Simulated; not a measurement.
# Zr4O4S4, r2SCAN: a self-consistent calculation at fixed positions

Program: an electronic-structure code (development build), plane waves with its own PAW datasets. The cell is strained, with displaced atoms. It was generated, and needn't be a real material.

## Input

Lengths are in Å, energies in eV and positions fractional. Keys for the starting density, mixing and convergence are left out.

```yaml
crystal:
  lattice:
    - [5.421414, -0.185101, -0.054209]
    - [-0.185101, 5.65933, -0.168799]
    - [-0.054209, -0.168799, 5.444788]
  atoms:
    - { symbol: Zr, position: [0.324977, 0.31339, 0.321768] }
    - { symbol: Zr, position: [0.192693, 0.691117, 0.803201] }
    - { symbol: Zr, position: [0.803265, 0.199133, 0.701978] }
    - { symbol: Zr, position: [0.683756, 0.807564, 0.202066] }
    - { symbol: O, position: [0.93654, 0.932675, 0.899409] }
    - { symbol: O, position: [0.560218, 0.081669, 0.436906] }
    - { symbol: O, position: [0.402021, 0.572652, 0.055687] }
    - { symbol: O, position: [0.05201, 0.436898, 0.567036] }
    - { symbol: S, position: [0.551942, 0.576779, 0.589409] }
    - { symbol: S, position: [0.926231, 0.431578, 0.064618] }
    - { symbol: S, position: [0.051357, 0.920969, 0.389408] }
    - { symbol: S, position: [0.42544, 0.063246, 0.926364] }
kpoints:
  mp_grid: { grid: [4, 3, 4], shift: [0.0, 0.0, 0.5] }
magnetization:
  spin_polarized: false
scf:
  occupations: { method: fermi_dirac }
  lower_state_search: "off"
hamiltonian:
  pseudopotentials: { kind: paw }
  xc: r2scan
basis:
  ecutwfc: 500
```

## Result

- Free energy: -22696.6159 eV per cell, -1891.3847 eV per atom (its zero depends on the PAW datasets)
- Energy extrapolated to zero smearing: -22696.6159 eV per cell
- Valence electrons: 96
- k-points at the start of the run: 24
- Spin: not polarised

Electrons near each atom are the smooth valence density's integral over a sphere (radii in Å: Zr 1.40, O 0.95, S 1.32). The spheres may overlap, only waves up to 11 Å⁻¹ are summed, and the values aren't ionic charges.

| Atom | Electrons |
|---|---|
| Zr 1 | 10.37 |
| Zr 2 | 10.70 |
| Zr 3 | 10.52 |
| Zr 4 | 10.31 |
| O 5 | 5.80 |
| O 6 | 5.89 |
| O 7 | 5.88 |
| O 8 | 5.88 |
| S 9 | 5.79 |
| S 10 | 5.70 |
| S 11 | 5.71 |
| S 12 | 5.71 |

Long-wave Fourier components of the smooth valence density, as the integral over the cell of the density times exp(-iG·r), in electrons:

| h k l | d, Å | Re | Im |
|---|---|---|---|
| 0 1 0 | 5.641 | -0.89 | 0.50 |
| 0 0 1 | 5.436 | -0.47 | 1.68 |
| 1 0 0 | 5.411 | -0.84 | -0.48 |
| 1 -1 0 | 4.045 | -1.96 | 11.4 |
| 0 1 -1 | 4.041 | 0.09 | 12.5 |
| 1 0 -1 | 3.880 | 1.28 | -12.7 |
| 0 1 1 | 3.799 | 0.64 | 11.1 |
| 1 0 1 | 3.792 | 0.56 | 10.7 |
| 1 1 0 | 3.780 | 1.23 | 13.0 |
| 1 -1 1 | 3.288 | 1.86 | -17.3 |
| 1 -1 -1 | 3.204 | 3.37 | 18.9 |
| 1 1 -1 | 3.190 | 4.51 | -19.5 |
| 1 1 1 | 3.023 | 5.75 | 15.9 |
| 0 2 0 | 2.821 | 0.70 | -0.08 |

This state isn't known to be the ground state.
